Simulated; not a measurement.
# Lu2OsFe3O8, PBE: a self-consistent calculation at fixed positions

Program: an electronic-structure code (development build), plane waves with its own PAW datasets. The cell is a crystal's, with a point defect. It was generated, and needn't be a real material.

## Input

Lengths are in Å, energies in eV and positions fractional. Keys for the starting density, mixing and convergence are left out.

```yaml
crystal:
  lattice:
    - [5.147542, 3.015678, -0.04792]
    - [-1.709933, 3.005433, 0.038527]
    - [-0.10882, -1.957488, 8.371851]
  atoms:
    - { symbol: Lu, position: [0.023593, 0.998897, 0.00936] }
    - { symbol: Lu, position: [0.498929, 0.536294, 0.005523] }
    - { symbol: Os, position: [0.107759, 0.355225, 0.643796] }
    - { symbol: Fe, position: [0.582615, 0.822941, 0.647098] }
    - { symbol: Fe, position: [0.386529, 0.14942, 0.35151] }
    - { symbol: Fe, position: [0.907008, 0.685895, 0.343198] }
    - { symbol: O, position: [0.065021, 0.180075, 0.383255] }
    - { symbol: O, position: [0.574407, 0.751263, 0.401434] }
    - { symbol: O, position: [0.407404, 0.332385, 0.60107] }
    - { symbol: O, position: [0.938247, 0.829591, 0.612237] }
    - { symbol: O, position: [0.133819, 0.482177, 0.891316] }
    - { symbol: O, position: [0.657033, 0.936642, 0.873247] }
    - { symbol: O, position: [0.351883, 0.102244, 0.105807] }
    - { symbol: O, position: [0.825844, 0.598062, 0.114115] }
kpoints:
  mp_grid: { grid: [3, 5, 2], shift: [0.0, 0.0, 0.5] }
magnetization:
  spin_polarized: false
scf:
  occupations: { method: methfessel_paxton, width: 0.1645 }
  lower_state_search: "off"
hamiltonian:
  pseudopotentials: { kind: paw }
  xc: pbe
basis:
  ecutwfc: 420
```

## Result

- Free energy: -58829.7014 eV per cell, -4202.1215 eV per atom (its zero depends on the PAW datasets)
- Energy extrapolated to zero smearing: -58829.7001 eV per cell
- Valence electrons: 162
- k-points at the start of the run: 15
- Spin: not polarised

Electrons near each atom are the smooth valence density's integral over a sphere (radii in Å: Lu 1.40, Os 1.40, Fe 1.40, O 0.95). The spheres may overlap, only waves up to 11 Å⁻¹ are summed, and the values aren't ionic charges.

| Atom | Electrons |
|---|---|
| Lu 1 | 23.33 |
| Lu 2 | 23.28 |
| Os 3 | 15.18 |
| Fe 4 | 15.88 |
| Fe 5 | 15.96 |
| Fe 6 | 15.90 |
| O 7 | 5.66 |
| O 8 | 5.60 |
| O 9 | 5.73 |
| O 10 | 5.68 |
| O 11 | 5.81 |
| O 12 | 5.71 |
| O 13 | 5.82 |
| O 14 | 5.77 |

Long-wave Fourier components of the smooth valence density, as its integral over the cell times exp(-iG·r), in electrons:

| h k l | d, Å | Re | Im |
|---|---|---|---|
| 0 0 1 | 8.381 | 10.8 | -3.03 |
| 1 0 0 | 5.912 | -0.66 | -5.81 |
| 1 0 -1 | 5.168 | 0.95 | 2.39 |
| 1 0 1 | 4.553 | 0.70 | -3.75 |
| 0 0 2 | 4.190 | 32.3 | -2.76 |
| 1 0 -2 | 3.657 | -1.34 | -7.48 |
| 0 1 0 | 3.401 | 3.68 | 10.4 |
| 0 1 -1 | 3.371 | -0.30 | 6.17 |
| 1 0 2 | 3.221 | -1.49 | -1.16 |
| 1 1 -1 | 2.982 | 49.1 | -7.49 |
| 0 1 1 | 2.970 | -4.84 | -1.24 |
| 1 -1 0 | 2.963 | 47.0 | 0.34 |
| 2 0 0 | 2.956 | 51.3 | -1.85 |
| 1 1 0 | 2.933 | -21.8 | -3.22 |

This state isn't known to be the ground state.
